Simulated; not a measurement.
# Os2Si2La, a composed functional: a self-consistent calculation at fixed positions

Program: an electronic-structure code (development build), plane waves with its own PAW datasets. The cell is strained, with displaced atoms. It was generated, and needn't be a real material.

## Input

Lengths are in Å, energies in eV and positions fractional. Keys for the starting density, mixing and convergence are left out.

```yaml
crystal:
  lattice:
    - [-0.01364, 4.266767, 0.028958]
    - [4.185821, -0.01364, -0.026878]
    - [2.118287, 2.091875, -5.039612]
  atoms:
    - { symbol: Os, position: [0.752894, 0.241416, 0.508711] }
    - { symbol: Os, position: [0.25483, 0.752599, 0.49464] }
    - { symbol: Si, position: [0.374864, 0.388591, 0.250094] }
    - { symbol: Si, position: [0.643712, 0.630726, 0.742851] }
    - { symbol: La, position: [0.002292, 0.994391, 0.995708] }
kpoints:
  mp_grid: { grid: [5, 5, 4], shift: [0.5, 0.0, 0.0] }
magnetization:
  spin_polarized: false
scf:
  occupations: { method: fermi_dirac }
  lower_state_search: "off"
hamiltonian:
  pseudopotentials: { kind: paw }
  xc: { exchange: r2scan, correlation: pbe }
basis:
  ecutwfc: 500
```

## Result

- Free energy: -30336.7278 eV per cell, -6067.3456 eV per atom (its zero depends on the PAW datasets)
- Energy extrapolated to zero smearing: -30336.6810 eV per cell
- Valence electrons: 51
- k-points at the start of the run: 51
- Spin: not polarised

Electrons near each atom are the smooth valence density's integral over a sphere (radii in Å: Os 1.40, Si 1.40, La 1.40). The spheres may overlap, only waves up to 11 Å⁻¹ are summed, and the values aren't ionic charges.

| Atom | Electrons |
|---|---|
| Os 1 | 15.03 |
| Os 2 | 15.02 |
| Si 3 | 3.89 |
| Si 4 | 3.98 |
| La 5 | 8.23 |

Long-wave Fourier components of the smooth valence density, as its integral over the cell times exp(-iG·r), in electrons:

| h k l | d, Å | Re | Im |
|---|---|---|---|
| 0 0 1 | 5.040 | -18.8 | 0.48 |
| 1 0 0 | 3.948 | 3.16 | 0.07 |
| 1 0 1 | 3.910 | 2.12 | 0.21 |
| 0 1 1 | 3.883 | 3.44 | 0.46 |
| 0 1 0 | 3.848 | 3.82 | 0.39 |
| 1 -1 0 | 2.997 | -12.1 | 0.61 |
| 1 1 1 | 2.978 | -12.1 | 0.25 |
| 1 0 -1 | 2.657 | 5.07 | -0.23 |
| 0 1 2 | 2.637 | 3.30 | 0.25 |
| 1 0 2 | 2.622 | 5.32 | 0.05 |
| 0 1 -1 | 2.604 | 2.71 | -0.09 |
| 1 -1 -1 | 2.598 | 18.2 | -0.73 |
| 1 1 0 | 2.565 | 17.9 | 0.00 |
| 1 1 2 | 2.564 | 18.0 | -0.18 |

This state isn't known to be the ground state.
